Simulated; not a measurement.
# Ba2Cd2Sb2F2, PBE: a self-consistent calculation at fixed positions

Program: an electronic-structure code (development build), plane waves with its own PAW datasets. The cell matches entry 7026685 of the Crystallography Open Database, at 1.036 times its volume per atom.

## Input

Lengths are in Å, energies in eV and positions fractional. Keys for the starting density, mixing and convergence are left out.

```yaml
crystal:
  lattice:
    - [4.634174, 0.0, 0.0]
    - [0.0, 4.634174, 0.0]
    - [0.0, 0.0, 9.856931]
  atoms:
    - { symbol: Ba, position: [0.25, 0.25, 0.35865] }
    - { symbol: Ba, position: [0.75, 0.75, 0.64135] }
    - { symbol: Cd, position: [0.25, 0.75, 0.0] }
    - { symbol: Cd, position: [0.75, 0.25, 0.0] }
    - { symbol: Sb, position: [0.25, 0.25, 0.81486] }
    - { symbol: Sb, position: [0.75, 0.75, 0.18514] }
    - { symbol: F, position: [0.25, 0.75, 0.5] }
    - { symbol: F, position: [0.75, 0.25, 0.5] }
kpoints:
  mp_grid: { grid: [4, 4, 2], shift: [0.0, 0.0, 0.0] }
magnetization:
  spin_polarized: false
scf:
  occupations: { method: gaussian, width: 0.012 }
  lower_state_search: "off"
hamiltonian:
  pseudopotentials: { kind: paw }
  xc: pbe
total_charge: 1
basis:
  ecutwfc: 420
```

## Result

- Free energy: -43011.8170 eV per cell, -5376.4771 eV per atom (its zero depends on the PAW datasets)
- Energy extrapolated to zero smearing: -43011.8161 eV per cell
- Valence electrons: 103
- k-points at the start of the run: 12
- Spin: not polarised

Electrons near each atom are the smooth valence density's integral over a sphere (radii in Å: Ba 1.40, Cd 1.40, Sb 1.40, F 0.96). The spheres may overlap, only waves up to 11 Å⁻¹ are summed, and the values aren't ionic charges.

| Atom | Electrons |
|---|---|
| Ba 1 | 7.30 |
| Ba 2 | 7.30 |
| Cd 3 | 18.67 |
| Cd 4 | 18.67 |
| Sb 5 | 13.06 |
| Sb 6 | 13.06 |
| F 7 | 6.68 |
| F 8 | 6.68 |

Long-wave Fourier components of the smooth valence density, as its integral over the cell times exp(-iG·r), in electrons:

| h k l | d, Å | Re | Im |
|---|---|---|---|
| 0 0 1 | 9.857 | 24.6 | 0.00 |
| 0 0 2 | 4.928 | 27.8 | 0.00 |
| 0 1 1 | 4.194 | 12.1 | 0.00 |
| 0 1 -1 | 4.194 | -12.1 | 0.00 |
| 1 0 1 | 4.194 | 12.1 | 0.00 |
| 1 0 -1 | 4.194 | -12.1 | 0.00 |
| 0 1 2 | 3.376 | 22.3 | 0.00 |
| 0 1 -2 | 3.376 | -22.3 | 0.00 |
| 1 0 2 | 3.376 | 22.3 | 0.00 |
| 1 0 -2 | 3.376 | -22.3 | 0.00 |
| 0 0 3 | 3.286 | 6.14 | 0.00 |
| 1 1 0 | 3.277 | 13.0 | 0.00 |
| 1 -1 0 | 3.277 | -13.0 | 0.00 |
| 1 1 1 | 3.110 | 13.6 | 0.00 |

This state isn't known to be the ground state.
